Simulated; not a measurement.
# Sn4Hf4, PBE: a self-consistent calculation at fixed positions

Program: an electronic-structure code (development build), plane waves with its own PAW datasets. The cell matches entry 2310242 of the Crystallography Open Database, at 1.042 times its volume per atom.

## Input

Lengths are in Å, energies in eV and positions fractional. Keys for the starting density, mixing and convergence are left out.

```yaml
crystal:
  lattice:
    - [5.671357, 0.0, 0.0]
    - [0.0, 5.671357, 0.0]
    - [0.0, 0.0, 5.671357]
  atoms:
    - { symbol: Sn, position: [0.845, 0.845, 0.845] }
    - { symbol: Sn, position: [0.655, 0.155, 0.345] }
    - { symbol: Sn, position: [0.345, 0.655, 0.155] }
    - { symbol: Sn, position: [0.155, 0.345, 0.655] }
    - { symbol: Hf, position: [0.155, 0.155, 0.155] }
    - { symbol: Hf, position: [0.345, 0.845, 0.655] }
    - { symbol: Hf, position: [0.655, 0.345, 0.845] }
    - { symbol: Hf, position: [0.845, 0.655, 0.345] }
kpoints:
  mp_grid: { grid: [3, 3, 3], shift: [0.5, 0.5, 0.5] }
magnetization:
  spin_polarized: false
scf:
  occupations: { method: cold, width: 0.1327 }
  lower_state_search: "off"
hamiltonian:
  pseudopotentials: { kind: paw }
  xc: pbe
basis:
  ecutwfc: 420
```

## Result

- Free energy: -86984.1864 eV per cell, -10873.0233 eV per atom (its zero depends on the PAW datasets)
- Energy extrapolated to zero smearing: -86984.1885 eV per cell
- Valence electrons: 160
- k-points at the start of the run: 4
- Spin: not polarised

Electrons near each atom are the smooth valence density's integral over a sphere (radii in Å: Sn 1.40, Hf 1.40). The spheres may overlap, only waves up to 11 Å⁻¹ are summed, and the values aren't ionic charges.

| Atom | Electrons |
|---|---|
| Sn 1 | 12.41 |
| Sn 2 | 12.41 |
| Sn 3 | 12.41 |
| Sn 4 | 12.41 |
| Hf 5 | 23.87 |
| Hf 6 | 23.87 |
| Hf 7 | 23.87 |
| Hf 8 | 23.87 |

Long-wave Fourier components of the smooth valence density, as its integral over the cell times exp(-iG·r), in electrons:

| h k l | d, Å | Re | Im |
|---|---|---|---|
| 0 1 1 | 4.010 | 0.00 | -19.1 |
| 0 1 -1 | 4.010 | 0.00 | -19.1 |
| 1 0 1 | 4.010 | 0.00 | -19.1 |
| 1 0 -1 | 4.010 | 0.00 | 19.1 |
| 1 1 0 | 4.010 | 0.00 | -19.1 |
| 1 -1 0 | 4.010 | 0.00 | -19.1 |
| 1 1 1 | 3.274 | 19.2 | 21.5 |
| 1 1 -1 | 3.274 | 19.2 | -21.5 |
| 1 -1 1 | 3.274 | 19.2 | -21.5 |
| 1 -1 -1 | 3.274 | 19.2 | 21.5 |
| 0 0 2 | 2.836 | -35.9 | 0.00 |
| 0 2 0 | 2.836 | -35.9 | 0.00 |
| 2 0 0 | 2.836 | -35.9 | 0.00 |
| 0 1 2 | 2.536 | 0.00 | -17.4 |

This state isn't known to be the ground state.
